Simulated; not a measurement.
# NaBr6YCs2, PBE: a self-consistent calculation at fixed positions

Program: an electronic-structure code (development build), plane waves with its own PAW datasets. The cell is strained, with displaced atoms. It was generated, and needn't be a real material.

## Input

Lengths are in Å, energies in eV and positions fractional. Keys for the starting density, mixing and convergence are left out.

```yaml
crystal:
  lattice:
    - [-0.056905, 5.845918, 5.925602]
    - [5.707608, 0.116354, 5.752343]
    - [5.71238, 5.67743, 0.111582]
  atoms:
    - { symbol: Na, position: [0.49625, 0.522211, 0.497697] }
    - { symbol: Br, position: [0.704162, 0.279949, 0.267001] }
    - { symbol: Br, position: [0.204135, 0.764228, 0.223516] }
    - { symbol: Br, position: [0.217451, 0.694291, 0.795594] }
    - { symbol: Br, position: [0.694311, 0.256584, 0.778028] }
    - { symbol: Br, position: [0.18958, 0.230432, 0.762574] }
    - { symbol: Br, position: [0.764084, 0.781328, 0.203181] }
    - { symbol: "Y", position: [0.00963, 0.000521, 0.970775] }
    - { symbol: Cs, position: [0.311546, 0.23693, 0.199879] }
    - { symbol: Cs, position: [0.755959, 0.82122, 0.68294] }
kpoints:
  mp_grid: { grid: [3, 3, 3], shift: [0.0, 0.0, 0.5] }
magnetization:
  spin_polarized: false
scf:
  occupations: { method: fermi_dirac }
  lower_state_search: "off"
hamiltonian:
  pseudopotentials: { kind: paw }
  xc: pbe
basis:
  ecutwfc: 420
```

## Result

- Free energy: -33392.6586 eV per cell, -3339.2659 eV per atom (its zero depends on the PAW datasets)
- Energy extrapolated to zero smearing: -33392.6586 eV per cell
- Valence electrons: 80
- k-points at the start of the run: 14
- Spin: not polarised

Electrons near each atom are the smooth valence density's integral over a sphere (radii in Å: Na 1.40, Br 1.40, Y 1.40, Cs 1.40). The spheres may overlap, only waves up to 11 Å⁻¹ are summed, and the values aren't ionic charges.

| Atom | Electrons |
|---|---|
| Na 1 | 8.27 |
| Br 2 | 6.09 |
| Br 3 | 6.17 |
| Br 4 | 6.13 |
| Br 5 | 6.13 |
| Br 6 | 6.25 |
| Br 7 | 6.14 |
| Y 8 | 9.03 |
| Cs 9 | 6.69 |
| Cs 10 | 6.68 |

Long-wave Fourier components of the smooth valence density, as its integral over the cell times exp(-iG·r), in electrons:

| h k l | d, Å | Re | Im |
|---|---|---|---|
| 1 0 0 | 6.782 | 0.35 | 0.14 |
| 1 1 1 | 6.694 | 2.39 | 2.63 |
| 0 0 1 | 6.522 | 5.21 | 1.14 |
| 0 1 0 | 6.515 | 3.35 | 0.07 |
| 1 1 0 | 5.778 | 15.6 | 8.69 |
| 0 1 1 | 5.738 | 15.2 | -0.44 |
| 1 0 1 | 5.698 | 15.5 | -0.71 |
| 2 1 1 | 4.161 | 16.9 | -6.96 |
| 1 0 -1 | 4.093 | 14.1 | -8.23 |
| 1 -1 0 | 4.061 | 14.8 | -2.69 |
| 1 2 1 | 4.050 | 15.4 | -4.40 |
| 1 1 2 | 4.026 | 14.1 | 5.87 |
| 0 1 -1 | 3.960 | 12.7 | -3.02 |
| 2 1 0 | 3.539 | -4.15 | -1.28 |

This state isn't known to be the ground state.
